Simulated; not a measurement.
# Cu2Sc2O4, r2SCAN: a self-consistent calculation at fixed positions

Program: an electronic-structure code (development build), plane waves with its own PAW datasets. The cell is disordered. It was generated, and needn't be a real material.

## Input

Lengths are in Å, energies in eV and positions fractional. Keys for the starting density, mixing and convergence are left out.

```yaml
crystal:
  lattice:
    - [4.455146, -0.327977, -0.038341]
    - [-0.372012, 5.258727, 1.388613]
    - [-0.492845, 0.044521, 4.566153]
  atoms:
    - { symbol: Cu, position: [0.574254, 0.890799, 0.884066] }
    - { symbol: Cu, position: [0.617464, 0.71699, 0.455194] }
    - { symbol: Sc, position: [0.47916, 0.338576, 0.976572] }
    - { symbol: Sc, position: [0.060637, 0.630905, 0.157439] }
    - { symbol: O, position: [0.549109, 0.230092, 0.517382] }
    - { symbol: O, position: [0.961567, 0.12417, 0.029749] }
    - { symbol: O, position: [0.973063, 0.416342, 0.759799] }
    - { symbol: O, position: [0.935127, 0.225312, 0.508939] }
kpoints:
  mp_grid: { grid: [4, 4, 4], shift: [0.0, 0.0, 0.5] }
magnetization:
  spin_polarized: false
scf:
  occupations: { method: methfessel_paxton, width: 0.1022 }
  lower_state_search: "off"
hamiltonian:
  pseudopotentials: { kind: paw }
  xc: r2scan
basis:
  ecutwfc: 500
```

## Result

- Free energy: -19809.2443 eV per cell, -2476.1555 eV per atom (its zero depends on the PAW datasets)
- Energy extrapolated to zero smearing: -19809.2432 eV per cell
- Valence electrons: 84
- k-points at the start of the run: 32
- Spin: not polarised

Electrons near each atom are the smooth valence density's integral over a sphere (radii in Å: Cu 1.40, Sc 1.40, O 0.95). The spheres may overlap, only waves up to 11 Å⁻¹ are summed, and the values aren't ionic charges.

| Atom | Electrons |
|---|---|
| Cu 1 | 18.63 |
| Cu 2 | 18.42 |
| Sc 3 | 9.37 |
| Sc 4 | 9.43 |
| O 5 | 5.51 |
| O 6 | 5.51 |
| O 7 | 5.53 |
| O 8 | 5.42 |

Long-wave Fourier components of the smooth valence density, as its integral over the cell times exp(-iG·r), in electrons:

| h k l | d, Å | Re | Im |
|---|---|---|---|
| 0 1 0 | 5.215 | -0.03 | 9.59 |
| 1 0 0 | 4.408 | -17.7 | 20.3 |
| 0 0 1 | 4.407 | 3.95 | 5.88 |
| 0 1 1 | 3.898 | 13.2 | 3.43 |
| 1 -1 0 | 3.575 | -0.59 | 21.0 |
| 1 0 -1 | 3.253 | 6.77 | -0.28 |
| 1 1 0 | 3.191 | -18.1 | -8.92 |
| 1 -1 -1 | 3.180 | -1.44 | 5.76 |
| 0 1 -1 | 3.006 | 2.60 | -11.0 |
| 1 0 1 | 2.996 | -1.86 | -16.6 |
| 1 1 1 | 2.715 | 2.51 | 5.91 |
| 0 2 0 | 2.607 | -18.1 | 4.25 |
| 0 2 1 | 2.551 | -0.77 | 21.9 |
| 1 -1 1 | 2.495 | -17.0 | -6.68 |

This state isn't known to be the ground state.
